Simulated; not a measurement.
# Mn2Ba2Ge2, BLYP +U: a self-consistent calculation at fixed positions

Program: an electronic-structure code (development build), plane waves with its own PAW datasets. The cell is disordered. It was generated, and needn't be a real material.

## Input

Lengths are in Å, energies in eV and positions fractional. Keys for the starting density, mixing and convergence are left out.

```yaml
crystal:
  lattice:
    - [4.367401, -0.469493, -0.413961]
    - [0.047322, 6.145513, 0.185624]
    - [0.655053, 0.368712, 6.435881]
  atoms:
    - { symbol: Mn, position: [0.236367, 0.368929, 0.211748] }
    - { symbol: Mn, position: [0.768748, 0.626455, 0.290491] }
    - { symbol: Ba, position: [0.713346, 0.084913, 0.499824] }
    - { symbol: Ba, position: [0.198481, 0.935861, 0.953345] }
    - { symbol: Ge, position: [0.523841, 0.505425, 0.853107] }
    - { symbol: Ge, position: [0.269917, 0.648526, 0.520565] }
kpoints:
  mp_grid: { grid: [4, 3, 3], shift: [0.0, 0.0, 0.0] }
magnetization:
  spin_polarized: false
scf:
  occupations: { method: fermi_dirac, width: 0.0468 }
  lower_state_search: "off"
hamiltonian:
  pseudopotentials: { kind: paw }
  xc: blyp
  hubbard:
    projectors: all-electron-ortho-atomic
    sites: [{ species: Mn, l: d, u_eff: 3.13 }]
basis:
  ecutwfc: 420
```

## Result

- Free energy: -28350.2635 eV per cell, -4725.0439 eV per atom (its zero depends on the PAW datasets)
- Energy extrapolated to zero smearing: -28350.2489 eV per cell
- Valence electrons: 78
- k-points at the start of the run: 19
- Spin: not polarised

Electrons near each atom are the smooth valence density's integral over a sphere (radii in Å: Mn 1.40, Ba 1.40, Ge 1.40). The spheres may overlap, only waves up to 11 Å⁻¹ are summed, and the values aren't ionic charges.

| Atom | Electrons |
|---|---|
| Mn 1 | 14.18 |
| Mn 2 | 14.20 |
| Ba 3 | 7.43 |
| Ba 4 | 7.42 |
| Ge 5 | 12.78 |
| Ge 6 | 12.95 |

Eigenvalues of the Hubbard occupation matrices (for one spin):

- Mn 1 3d: 0.07 0.14 0.89 0.93 0.94
- Mn 2 3d: 0.08 0.17 0.89 0.91 0.93

Long-wave Fourier components of the smooth valence density, as its integral over the cell times exp(-iG·r), in electrons:

| h k l | d, Å | Re | Im |
|---|---|---|---|
| 0 0 1 | 6.454 | -5.50 | -12.6 |
| 0 1 0 | 6.093 | -25.9 | 9.51 |
| 0 1 1 | 4.639 | -2.40 | -0.13 |
| 1 0 0 | 4.389 | -9.89 | -9.66 |
| 0 1 -1 | 4.248 | 2.56 | -16.3 |
| 1 -1 0 | 3.747 | 14.4 | 4.38 |
| 1 0 1 | 3.646 | -1.40 | -13.3 |
| 1 0 -1 | 3.613 | -3.99 | 7.74 |
| 1 1 0 | 3.401 | 5.58 | 3.98 |
| 1 -1 -1 | 3.307 | 15.2 | -3.49 |
| 0 0 2 | 3.227 | -4.92 | 9.64 |
| 1 -1 1 | 3.178 | 16.4 | -16.7 |
| 1 1 1 | 3.082 | 0.24 | 17.1 |
| 0 2 0 | 3.046 | 9.74 | -10.5 |

This state isn't known to be the ground state.
